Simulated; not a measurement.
# I4Pb2Cs2Br, r2SCAN: a self-consistent calculation at fixed positions

Program: an electronic-structure code (development build), plane waves with its own PAW datasets. The system is an isolated atom, molecule or cluster in a periodic box.

## Input

Lengths are in Å, energies in eV and positions fractional. Keys for the starting density, mixing and convergence are left out.

```yaml
crystal:
  lattice:
    - [12.746006, 0.0, 0.0]
    - [0.0, 13.935795, 0.0]
    - [0.0, 0.0, 14.434767]
  atoms:
    - { symbol: I, position: [0.552358352, 0.346066822, 0.24362445] }
    - { symbol: I, position: [0.304629166, 0.252347433, 0.438356816] }
    - { symbol: Pb, position: [0.563189115, 0.305531195, 0.473378606] }
    - { symbol: Cs, position: [0.72409694, 0.519827571, 0.320088231] }
    - { symbol: Cs, position: [0.27590306, 0.474383063, 0.689694456] }
    - { symbol: Br, position: [0.500881602, 0.498847979, 0.50050262] }
    - { symbol: I, position: [0.69259644, 0.747652567, 0.556735455] }
    - { symbol: Pb, position: [0.442866626, 0.689348715, 0.529518667] }
    - { symbol: I, position: [0.454767226, 0.653454485, 0.75637555] }
kpoints:
  mp_grid: { grid: [1, 1, 1], shift: [0.0, 0.0, 0.0] }
magnetization:
  spin_polarized: false
scf:
  occupations: { method: cold, width: 0.0296 }
  lower_state_search: "off"
hamiltonian:
  pseudopotentials: { kind: paw }
  xc: r2scan
total_charge: -1
basis:
  ecutwfc: 500
```

## Result

- Free energy: -68124.9459 eV per cell, -7569.4384 eV per atom (its zero depends on the PAW datasets)
- Energy extrapolated to zero smearing: -68124.9459 eV per cell
- Valence electrons: 122
- k-points at the start of the run: 1
- Spin: not polarised

Electrons near each atom are the smooth valence density's integral over a sphere (radii in Å: I 1.40, Pb 1.40, Cs 1.40, Br 1.40). The spheres may overlap, only waves up to 11 Å⁻¹ are summed, and the values aren't ionic charges.

| Atom | Electrons |
|---|---|
| I 1 | 15.10 |
| I 2 | 15.06 |
| Pb 3 | 11.84 |
| Cs 4 | 6.68 |
| Cs 5 | 6.68 |
| Br 6 | 6.09 |
| I 7 | 15.06 |
| Pb 8 | 11.85 |
| I 9 | 15.09 |

Long-wave Fourier components of the smooth valence density, as its integral over the cell times exp(-iG·r), in electrons:

| h k l | d, Å | Re | Im |
|---|---|---|---|
| 0 0 1 | 14.435 | -70.2 | -0.07 |
| 0 1 0 | 13.936 | -52.1 | -0.59 |
| 1 0 0 | 12.746 | -77.9 | 1.13 |
| 0 1 1 | 10.026 | -19.8 | -0.18 |
| 0 1 -1 | 10.026 | 62.8 | 0.48 |
| 1 0 1 | 9.554 | 54.4 | -1.41 |
| 1 0 -1 | 9.554 | 26.2 | -0.51 |
| 1 1 0 | 9.405 | 19.6 | -0.85 |
| 1 -1 0 | 9.405 | 51.3 | -0.17 |
| 1 1 1 | 7.880 | 19.3 | 0.68 |
| 1 1 -1 | 7.880 | -7.67 | 0.71 |
| 1 -1 1 | 7.880 | -86.4 | 0.95 |
| 1 -1 -1 | 7.880 | 15.7 | -0.45 |
| 0 0 2 | 7.217 | 11.5 | 0.85 |

This state isn't known to be the ground state.
